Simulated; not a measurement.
# Cd2Sn2O6, r2SCAN: a self-consistent calculation at fixed positions

Program: an electronic-structure code (development build), plane waves with its own PAW datasets. The cell is a slab in vacuum. It was generated, and needn't be a real material.

## Input

Lengths are in Å, energies in eV and positions fractional. Keys for the starting density, mixing and convergence are left out.

```yaml
crystal:
  lattice:
    - [5.510686, 0.0, 0.0]
    - [2.891431, -5.47, 0.0]
    - [0.0, 0.0, 15.225365]
  atoms:
    - { symbol: Cd, position: [0.466251, 0.971135, 0.138026] }
    - { symbol: Cd, position: [0.120054, 0.725758, 0.219783] }
    - { symbol: Sn, position: [0.742923, 0.377671, 0.077364] }
    - { symbol: Sn, position: [0.816332, 0.256623, 0.298552] }
    - { symbol: O, position: [0.748023, 0.548317, 0.199236] }
    - { symbol: O, position: [0.327775, 0.675853, 0.107162] }
    - { symbol: O, position: [0.752848, 0.695469, 0.014948] }
    - { symbol: O, position: [0.802831, 0.121133, 0.166019] }
    - { symbol: O, position: [0.180945, 0.0547, 0.274937] }
    - { symbol: O, position: [0.191912, 0.207743, 0.03068] }
kpoints:
  mp_grid: { grid: [4, 4, 1], shift: [0.0, 0.0, 0.0] }
magnetization:
  spin_polarized: false
scf:
  occupations: { method: cold, width: 0.2187 }
  lower_state_search: "off"
hamiltonian:
  pseudopotentials: { kind: paw }
  xc: r2scan
basis:
  ecutwfc: 500
```

## Result

- Free energy: -32012.8815 eV per cell, -3201.2882 eV per atom (its zero depends on the PAW datasets)
- Energy extrapolated to zero smearing: -32012.8828 eV per cell
- Valence electrons: 104
- k-points at the start of the run: 10
- Spin: not polarised

Electrons near each atom are the smooth valence density's integral over a sphere (radii in Å: Cd 1.40, Sn 1.40, O 0.95). The spheres may overlap, only waves up to 11 Å⁻¹ are summed, and the values aren't ionic charges.

| Atom | Electrons |
|---|---|
| Cd 1 | 18.51 |
| Cd 2 | 18.65 |
| Sn 3 | 12.20 |
| Sn 4 | 12.53 |
| O 5 | 5.58 |
| O 6 | 5.56 |
| O 7 | 5.33 |
| O 8 | 5.68 |
| O 9 | 5.68 |
| O 10 | 5.37 |

Long-wave Fourier components of the smooth valence density, as its integral over the cell times exp(-iG·r), in electrons:

| h k l | d, Å | Re | Im |
|---|---|---|---|
| 0 0 1 | 15.225 | 44.7 | -75.4 |
| 0 0 2 | 7.613 | -24.1 | -43.7 |
| 0 1 0 | 5.470 | 6.99 | 1.90 |
| 0 1 1 | 5.148 | 4.25 | -3.69 |
| 0 1 -1 | 5.148 | -2.97 | 12.9 |
| 0 0 3 | 5.075 | -13.8 | 0.05 |
| 1 1 0 | 4.970 | 11.3 | -18.4 |
| 1 0 0 | 4.872 | 3.18 | 6.70 |
| 1 1 1 | 4.725 | -16.1 | -26.6 |
| 1 1 -1 | 4.725 | 0.84 | 4.63 |
| 1 0 1 | 4.640 | -7.41 | -2.19 |
| 1 0 -1 | 4.640 | -10.8 | 9.30 |
| 0 1 2 | 4.442 | 3.16 | -12.8 |
| 0 1 -2 | 4.442 | -18.7 | -1.79 |

This state isn't known to be the ground state.
